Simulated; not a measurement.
# K2OsCl6, PBE: a self-consistent calculation at fixed positions

Program: an electronic-structure code (development build), plane waves with its own PAW datasets. The cell is strained, with displaced atoms. It was generated, and needn't be a real material.

## Input

Lengths are in Å, energies in eV and positions fractional. Keys for the starting density, mixing and convergence are left out.

```yaml
crystal:
  lattice:
    - [0.185038, 4.967836, 4.89472]
    - [4.617515, 0.250039, 4.82972]
    - [4.699159, 4.98448, 0.168394]
  atoms:
    - { symbol: K, position: [0.250516, 0.249589, 0.24671] }
    - { symbol: K, position: [0.748079, 0.744817, 0.756415] }
    - { symbol: Os, position: [0.006913, 0.997016, 0.000971] }
    - { symbol: Cl, position: [0.756566, 0.245571, 0.239296] }
    - { symbol: Cl, position: [0.248677, 0.750488, 0.245306] }
    - { symbol: Cl, position: [0.247376, 0.755077, 0.753021] }
    - { symbol: Cl, position: [0.758378, 0.246952, 0.750659] }
    - { symbol: Cl, position: [0.242252, 0.243547, 0.753878] }
    - { symbol: Cl, position: [0.759744, 0.74983, 0.251583] }
kpoints:
  mp_grid: { grid: [4, 4, 4], shift: [0.0, 0.0, 0.5] }
magnetization:
  spin_polarized: false
scf:
  occupations: { method: fermi_dirac }
  lower_state_search: "off"
hamiltonian:
  pseudopotentials: { kind: paw }
  xc: pbe
basis:
  ecutwfc: 420
```

## Result

- Free energy: -20946.9601 eV per cell, -2327.4400 eV per atom (its zero depends on the PAW datasets)
- Energy extrapolated to zero smearing: -20946.8352 eV per cell
- Valence electrons: 76
- k-points at the start of the run: 32
- Spin: not polarised

Electrons near each atom are the smooth valence density's integral over a sphere (radii in Å: K 1.40, Os 1.40, Cl 1.28). The spheres may overlap, only waves up to 11 Å⁻¹ are summed, and the values aren't ionic charges.

| Atom | Electrons |
|---|---|
| K 1 | 7.82 |
| K 2 | 7.82 |
| Os 3 | 15.05 |
| Cl 4 | 6.34 |
| Cl 5 | 6.26 |
| Cl 6 | 6.33 |
| Cl 7 | 6.24 |
| Cl 8 | 6.29 |
| Cl 9 | 6.26 |

Long-wave Fourier components of the smooth valence density, as the integral over the cell of the density times exp(-iG·r), in electrons:

| h k l | d, Å | Re | Im |
|---|---|---|---|
| 1 1 1 | 5.688 | 14.9 | -0.38 |
| 0 0 1 | 5.432 | 14.3 | -0.06 |
| 1 0 0 | 5.394 | 14.3 | -0.56 |
| 0 1 0 | 5.308 | 13.5 | 0.24 |
| 1 0 1 | 4.841 | 9.48 | -0.57 |
| 1 1 0 | 4.773 | 9.46 | -1.07 |
| 0 1 1 | 4.560 | 9.27 | 0.08 |
| 2 1 1 | 3.483 | 13.1 | -0.33 |
| 1 1 2 | 3.416 | 13.0 | -0.89 |
| 1 2 1 | 3.331 | 12.8 | 0.05 |
| 0 1 -1 | 3.321 | 12.7 | 0.08 |
| 1 0 -1 | 3.264 | 12.6 | -0.28 |
| 1 -1 0 | 3.230 | 12.5 | -0.64 |
| 2 1 2 | 2.993 | 9.89 | -0.73 |

This state isn't known to be the ground state.
